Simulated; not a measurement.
# K4Pb2As4, PBE0: a self-consistent calculation at fixed positions

Program: an electronic-structure code (development build), plane waves with its own PAW datasets. The cell is a known structure type with other elements put in, at an estimated volume. It was generated, and needn't be a real material.

## Input

Lengths are in Å, energies in eV and positions fractional. Keys for the starting density, mixing and convergence are left out.

```yaml
crystal:
  lattice:
    - [0.0, 0.0, 6.856759]
    - [6.95938, -3.679696, 3.42838]
    - [6.95938, 3.679696, -3.42838]
  atoms:
    - { symbol: K, position: [0.337, 0.0186, 0.6926] }
    - { symbol: K, position: [0.663, 0.9814, 0.3074] }
    - { symbol: K, position: [0.163, 0.6926, 0.0186] }
    - { symbol: K, position: [0.837, 0.3074, 0.9814] }
    - { symbol: Pb, position: [0.25, 0.5, 0.5] }
    - { symbol: Pb, position: [0.75, 0.5, 0.5] }
    - { symbol: As, position: [0.3269, 0.7761, 0.4299] }
    - { symbol: As, position: [0.6731, 0.2239, 0.5701] }
    - { symbol: As, position: [0.1731, 0.4299, 0.7761] }
    - { symbol: As, position: [0.8269, 0.5701, 0.2239] }
kpoints:
  mp_grid: { grid: [2, 2, 2], shift: [0, 0, 0] }
magnetization:
  spin_polarized: false
scf:
  occupations: { method: gaussian, width: 0.0148 }
hamiltonian:
  pseudopotentials: { kind: paw }
  xc: pbe0
basis:
  ecutwfc: 420
```

## Result

The hybrid ran on the mesh above. Its free energy and density were then corrected to a 4×3×3 mesh, by adding the change that a PBE run showed between the two meshes.

- Free energy: -49400.7990 eV per cell, -4940.0799 eV per atom (its zero depends on the PAW datasets)
- Valence electrons: 124
- k-points at the start of the run: 5
- Spin: not polarised

Electrons near each atom are the smooth valence density's integral over a sphere (radii in Å: K 1.40, Pb 1.40, As 1.40). The spheres may overlap, only waves up to 11 Å⁻¹ are summed, and the values aren't ionic charges.

| Atom | Electrons |
|---|---|
| K 1 | 7.81 |
| K 2 | 7.81 |
| K 3 | 7.81 |
| K 4 | 7.81 |
| Pb 5 | 12.29 |
| Pb 6 | 12.29 |
| As 7 | 14.13 |
| As 8 | 14.13 |
| As 9 | 14.13 |
| As 10 | 14.13 |

Long-wave Fourier components of the smooth valence density, as its integral over the cell times exp(-iG·r), in electrons:

| h k l | d, Å | Re | Im |
|---|---|---|---|
| 0 1 1 | 6.959 | 32.1 | 0.00 |
| 0 0 1 | 6.506 | -34.5 | 0.00 |
| 0 1 0 | 6.506 | -34.5 | 0.00 |
| 1 0 -2 | 4.070 | -20.1 | 0.00 |
| 1 1 1 | 4.070 | -20.1 | 0.00 |
| 1 2 0 | 4.070 | 20.1 | 0.00 |
| 1 -1 -1 | 4.070 | 20.1 | 0.00 |
| 0 1 2 | 3.925 | -22.2 | 0.00 |
| 0 2 1 | 3.925 | -22.2 | 0.00 |
| 0 1 -1 | 3.680 | -18.7 | 0.00 |
| 0 2 2 | 3.480 | -40.3 | 0.00 |
| 2 1 -1 | 3.428 | 50.1 | 0.00 |
| 0 0 2 | 3.253 | 11.7 | 0.00 |
| 0 2 0 | 3.253 | 11.7 | 0.00 |

This state isn't known to be the ground state.
